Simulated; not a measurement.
# PbSiZr3, a composed functional: a self-consistent calculation at fixed positions

Program: an electronic-structure code (development build), plane waves with its own PAW datasets. The cell is a known structure type with other elements put in, at an estimated volume. It was generated, and needn't be a real material.

## Input

Lengths are in Å, energies in eV and positions fractional. Keys for the starting density, mixing and convergence are left out.

```yaml
crystal:
  lattice:
    - [4.684832, 0.0, 0.0]
    - [0.0, 4.684832, 0.0]
    - [0.0, 0.0, 4.684832]
  atoms:
    - { symbol: Pb, position: [0.0, 0.0, 0.0] }
    - { symbol: Si, position: [0.5, 0.5, 0.5] }
    - { symbol: Zr, position: [0.0, 0.5, 0.5] }
    - { symbol: Zr, position: [0.5, 0.0, 0.5] }
    - { symbol: Zr, position: [0.5, 0.5, 0.0] }
kpoints:
  mp_grid: { grid: [4, 4, 4], shift: [0.5, 0.5, 0.5] }
magnetization:
  spin_polarized: false
scf:
  occupations: { method: methfessel_paxton, width: 0.054 }
  lower_state_search: "off"
hamiltonian:
  pseudopotentials: { kind: paw }
  xc:
    exchange: { pbe: { weight: 1.0, kappa: 0.996, mu: 0.2214 } }
    correlation: pbesol
basis:
  ecutwfc: 420
```

## Result

- Free energy: -25155.6225 eV per cell, -5031.1245 eV per atom (its zero depends on the PAW datasets)
- Energy extrapolated to zero smearing: -25155.6225 eV per cell
- Valence electrons: 54
- k-points at the start of the run: 4
- Spin: not polarised

Electrons near each atom are the smooth valence density's integral over a sphere (radii in Å: Pb 1.40, Si 1.40, Zr 1.40). The spheres may overlap, only waves up to 11 Å⁻¹ are summed, and the values aren't ionic charges.

| Atom | Electrons |
|---|---|
| Pb 1 | 12.13 |
| Si 2 | 4.81 |
| Zr 3 | 10.35 |
| Zr 4 | 10.35 |
| Zr 5 | 10.35 |

Long-wave Fourier components of the smooth valence density, as its integral over the cell times exp(-iG·r), in electrons:

| h k l | d, Å | Re | Im |
|---|---|---|---|
| 0 0 1 | 4.685 | -0.78 | 0.00 |
| 0 1 0 | 4.685 | -0.78 | 0.00 |
| 1 0 0 | 4.685 | -0.78 | 0.00 |
| 0 1 1 | 3.313 | 3.25 | 0.00 |
| 0 1 -1 | 3.313 | 3.25 | 0.00 |
| 1 0 1 | 3.313 | 3.25 | 0.00 |
| 1 0 -1 | 3.313 | 3.25 | 0.00 |
| 1 1 0 | 3.313 | 3.25 | 0.00 |
| 1 -1 0 | 3.313 | 3.25 | 0.00 |
| 1 1 1 | 2.705 | 21.4 | 0.00 |
| 1 1 -1 | 2.705 | 21.4 | 0.00 |
| 1 -1 1 | 2.705 | 21.4 | 0.00 |
| 1 -1 -1 | 2.705 | 21.4 | 0.00 |
| 0 0 2 | 2.342 | 18.5 | 0.00 |

This state isn't known to be the ground state.
